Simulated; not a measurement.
# Si4F8, a composed functional: a self-consistent calculation at fixed positions

Program: an electronic-structure code (development build), plane waves with its own PAW datasets. The cell is a known structure type with other elements put in, at an estimated volume. It was generated, and needn't be a real material.

## Input

Lengths are in Å, energies in eV and positions fractional. Keys for the starting density, mixing and convergence are left out.

```yaml
crystal:
  lattice:
    - [4.501251, 0.0, 0.0]
    - [0.0, 4.292019, 0.0]
    - [0.463298, 0.0, 7.088824]
  atoms:
    - { symbol: Si, position: [0.0, 0.49891, 0.0] }
    - { symbol: Si, position: [0.5, 0.50109, 0.5] }
    - { symbol: Si, position: [0.92395, 0.10448, 0.37836] }
    - { symbol: Si, position: [0.42395, 0.89552, 0.87836] }
    - { symbol: F, position: [0.75814, 0.26088, 0.58341] }
    - { symbol: F, position: [0.25814, 0.73912, 0.08341] }
    - { symbol: F, position: [0.30019, 0.20774, 0.3831] }
    - { symbol: F, position: [0.80019, 0.79226, 0.8831] }
    - { symbol: F, position: [0.26609, 0.27048, 0.86496] }
    - { symbol: F, position: [0.76609, 0.72952, 0.36496] }
    - { symbol: F, position: [0.80381, 0.30762, 0.18536] }
    - { symbol: F, position: [0.30381, 0.69238, 0.68536] }
kpoints:
  mp_grid: { grid: [4, 4, 3], shift: [0.5, 0.0, 0.5] }
magnetization:
  spin_polarized: false
scf:
  occupations: { method: fermi_dirac, width: 0.0262 }
  lower_state_search: "off"
hamiltonian:
  pseudopotentials: { kind: paw }
  xc: { exchange: r2scan, correlation: pbe }
basis:
  ecutwfc: 500
```

## Result

- Free energy: -9018.6052 eV per cell, -751.5504 eV per atom (its zero depends on the PAW datasets)
- Energy extrapolated to zero smearing: -9018.6031 eV per cell
- Valence electrons: 72
- k-points at the start of the run: 18
- Spin: not polarised

Electrons near each atom are the smooth valence density's integral over a sphere (radii in Å: Si 1.40, F 0.96). The spheres may overlap, only waves up to 11 Å⁻¹ are summed, and the values aren't ionic charges.

| Atom | Electrons |
|---|---|
| Si 1 | 5.51 |
| Si 2 | 5.51 |
| Si 3 | 5.50 |
| Si 4 | 5.50 |
| F 5 | 6.91 |
| F 6 | 6.91 |
| F 7 | 6.88 |
| F 8 | 6.88 |
| F 9 | 6.90 |
| F 10 | 6.90 |
| F 11 | 6.91 |
| F 12 | 6.91 |

Long-wave Fourier components of the smooth valence density, as its integral over the cell times exp(-iG·r), in electrons:

| h k l | d, Å | Re | Im |
|---|---|---|---|
| 0 1 0 | 4.292 | -4.23 | 0.00 |
| 1 0 1 | 3.911 | 10.8 | -9.80 |
| 1 0 -1 | 3.687 | -2.43 | -2.29 |
| 0 1 1 | 3.671 | -4.17 | 7.41 |
| 0 1 -1 | 3.671 | 4.17 | 7.41 |
| 0 0 2 | 3.544 | 0.52 | 8.02 |
| 1 1 0 | 3.103 | 0.53 | -0.69 |
| 1 -1 0 | 3.103 | -0.53 | 0.69 |
| 1 1 1 | 2.891 | -7.79 | 2.30 |
| 1 -1 1 | 2.891 | -7.79 | 2.30 |
| 1 1 -1 | 2.797 | 3.00 | 0.76 |
| 1 -1 -1 | 2.797 | 3.00 | 0.76 |
| 0 1 2 | 2.733 | 1.15 | 5.68 |
| 0 1 -2 | 2.733 | 1.15 | -5.68 |

This state isn't known to be the ground state.
